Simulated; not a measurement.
# Zn4As6I2P, r2SCAN: a self-consistent calculation at fixed positions

Program: an electronic-structure code (development build), plane waves with its own PAW datasets. The cell is a crystal's, with a point defect. It was generated, and needn't be a real material.

## Input

Lengths are in Å, energies in eV and positions fractional. Keys for the starting density, mixing and convergence are left out.

```yaml
crystal:
  lattice:
    - [4.042534, 4.574766, 0.028672]
    - [3.908184, -4.456633, 0.044301]
    - [1.317459, 0.033311, -7.348543]
  atoms:
    - { symbol: Zn, position: [0.385426, 0.104105, 0.704069] }
    - { symbol: Zn, position: [0.909571, 0.614332, 0.792143] }
    - { symbol: Zn, position: [0.613058, 0.899004, 0.295379] }
    - { symbol: Zn, position: [0.101322, 0.387392, 0.206244] }
    - { symbol: As, position: [0.173062, 0.077965, 0.030413] }
    - { symbol: As, position: [0.912804, 0.83181, 0.467082] }
    - { symbol: As, position: [0.826151, 0.926945, 0.973494] }
    - { symbol: As, position: [0.083032, 0.174516, 0.521402] }
    - { symbol: As, position: [0.789334, 0.208122, 0.74248] }
    - { symbol: As, position: [0.20985, 0.793811, 0.250299] }
    - { symbol: I, position: [0.369664, 0.624269, 0.755475] }
    - { symbol: I, position: [0.630116, 0.369241, 0.251424] }
    - { symbol: P, position: [0.115361, 0.704473, 0.983381] }
kpoints:
  mp_grid: { grid: [3, 3, 3], shift: [0.0, 0.5, 0.5] }
magnetization:
  spin_polarized: false
scf:
  occupations: { method: fermi_dirac }
  lower_state_search: "off"
hamiltonian:
  pseudopotentials: { kind: paw }
  xc: r2scan
basis:
  ecutwfc: 500
```

## Result

- Free energy: -58300.2125 eV per cell, -4484.6317 eV per atom (its zero depends on the PAW datasets)
- Energy extrapolated to zero smearing: -58300.1417 eV per cell
- Valence electrons: 177
- k-points at the start of the run: 14
- Spin: not polarised

Electrons near each atom are the smooth valence density's integral over a sphere (radii in Å: Zn 1.40, As 1.40, I 1.40, P 1.39). The spheres may overlap, only waves up to 11 Å⁻¹ are summed, and the values aren't ionic charges.

| Atom | Electrons |
|---|---|
| Zn 1 | 11.24 |
| Zn 2 | 11.68 |
| Zn 3 | 11.28 |
| Zn 4 | 11.49 |
| As 5 | 14.60 |
| As 6 | 14.41 |
| As 7 | 14.54 |
| As 8 | 14.40 |
| As 9 | 14.34 |
| As 10 | 14.62 |
| I 11 | 15.28 |
| I 12 | 15.15 |
| P 13 | 5.62 |

Long-wave Fourier components of the smooth valence density, as its integral over the cell times exp(-iG·r), in electrons:

| h k l | d, Å | Re | Im |
|---|---|---|---|
| 0 0 1 | 7.360 | 3.49 | -0.93 |
| 1 0 0 | 6.004 | 26.2 | -2.77 |
| 0 1 0 | 5.836 | 22.7 | 2.40 |
| 1 0 1 | 4.982 | -3.29 | -3.66 |
| 0 1 1 | 4.872 | 5.11 | 2.86 |
| 1 -1 0 | 4.514 | 6.54 | -0.81 |
| 1 0 -1 | 4.380 | 5.45 | -3.10 |
| 0 1 -1 | 4.323 | -4.87 | 5.22 |
| 1 1 0 | 3.918 | 10.0 | 3.81 |
| 1 -1 1 | 3.855 | -7.26 | -2.51 |
| 1 -1 -1 | 3.841 | 1.39 | -0.14 |
| 1 1 1 | 3.727 | 0.18 | 2.83 |
| 0 0 2 | 3.680 | -32.7 | 1.31 |
| 1 0 2 | 3.338 | 16.6 | -0.40 |

This state isn't known to be the ground state.
